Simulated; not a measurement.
# Pt4Y2Cd8, PBEsol: a self-consistent calculation at fixed positions

Program: an electronic-structure code (development build), plane waves with its own PAW datasets. The cell is a known structure type with other elements put in, at an estimated volume. It was generated, and needn't be a real material.

## Input

Lengths are in Å, energies in eV and positions fractional. Keys for the starting density, mixing and convergence are left out.

```yaml
crystal:
  lattice:
    - [8.190997, 0.0, 0.0]
    - [0.0, 8.190997, 0.0]
    - [0.0, 0.0, 4.365975]
  atoms:
    - { symbol: Pt, position: [0.27762, 0.27762, 0.0] }
    - { symbol: Pt, position: [0.22238, 0.77762, 0.5] }
    - { symbol: Pt, position: [0.72238, 0.72238, 0.0] }
    - { symbol: Pt, position: [0.77762, 0.22238, 0.5] }
    - { symbol: "Y", position: [0.0, 0.0, 0.0] }
    - { symbol: "Y", position: [0.5, 0.5, 0.5] }
    - { symbol: Cd, position: [0.84349, 0.4097, 0.0] }
    - { symbol: Cd, position: [0.0903, 0.34349, 0.5] }
    - { symbol: Cd, position: [0.15651, 0.5903, 0.0] }
    - { symbol: Cd, position: [0.9097, 0.65651, 0.5] }
    - { symbol: Cd, position: [0.34349, 0.0903, 0.5] }
    - { symbol: Cd, position: [0.5903, 0.15651, 0.0] }
    - { symbol: Cd, position: [0.65651, 0.9097, 0.5] }
    - { symbol: Cd, position: [0.4097, 0.84349, 0.0] }
kpoints:
  mp_grid: { grid: [3, 3, 4], shift: [0.0, 0.0, 0.0] }
magnetization:
  spin_polarized: false
scf:
  occupations: { method: fermi_dirac, width: 0.0956 }
  lower_state_search: "off"
hamiltonian:
  pseudopotentials: { kind: paw }
  xc: pbesol
basis:
  ecutwfc: 420
```

## Result

- Free energy: -122603.8859 eV per cell, -8757.4204 eV per atom (its zero depends on the PAW datasets)
- Energy extrapolated to zero smearing: -122603.7946 eV per cell
- Valence electrons: 254
- k-points at the start of the run: 9
- Spin: not polarised

Electrons near each atom are the smooth valence density's integral over a sphere (radii in Å: Pt 1.40, Y 1.40, Cd 1.40). The spheres may overlap, only waves up to 11 Å⁻¹ are summed, and the values aren't ionic charges.

| Atom | Electrons |
|---|---|
| Pt 1 | 17.01 |
| Pt 2 | 17.01 |
| Pt 3 | 17.01 |
| Pt 4 | 17.01 |
| Y 5 | 8.63 |
| Y 6 | 8.63 |
| Cd 7 | 18.90 |
| Cd 8 | 18.90 |
| Cd 9 | 18.90 |
| Cd 10 | 18.90 |
| Cd 11 | 18.90 |
| Cd 12 | 18.90 |
| Cd 13 | 18.90 |
| Cd 14 | 18.90 |

Long-wave Fourier components of the smooth valence density, as its integral over the cell times exp(-iG·r), in electrons:

| h k l | d, Å | Re | Im |
|---|---|---|---|
| 1 1 0 | 5.792 | -47.3 | 0.00 |
| 1 -1 0 | 5.792 | -47.3 | 0.00 |
| 0 2 0 | 4.096 | -35.2 | 0.00 |
| 2 0 0 | 4.096 | -35.2 | 0.00 |
| 0 1 1 | 3.853 | -13.8 | 0.00 |
| 0 1 -1 | 3.853 | -13.8 | 0.00 |
| 1 0 1 | 3.853 | -13.8 | 0.00 |
| 1 0 -1 | 3.853 | -13.8 | 0.00 |
| 1 2 0 | 3.663 | 1.49 | 0.00 |
| 1 -2 0 | 3.663 | -1.49 | 0.00 |
| 2 1 0 | 3.663 | 1.49 | 0.00 |
| 2 -1 0 | 3.663 | -1.49 | 0.00 |
| 1 1 1 | 3.486 | 4.86 | 0.00 |
| 1 1 -1 | 3.486 | 4.86 | 0.00 |

This state isn't known to be the ground state.
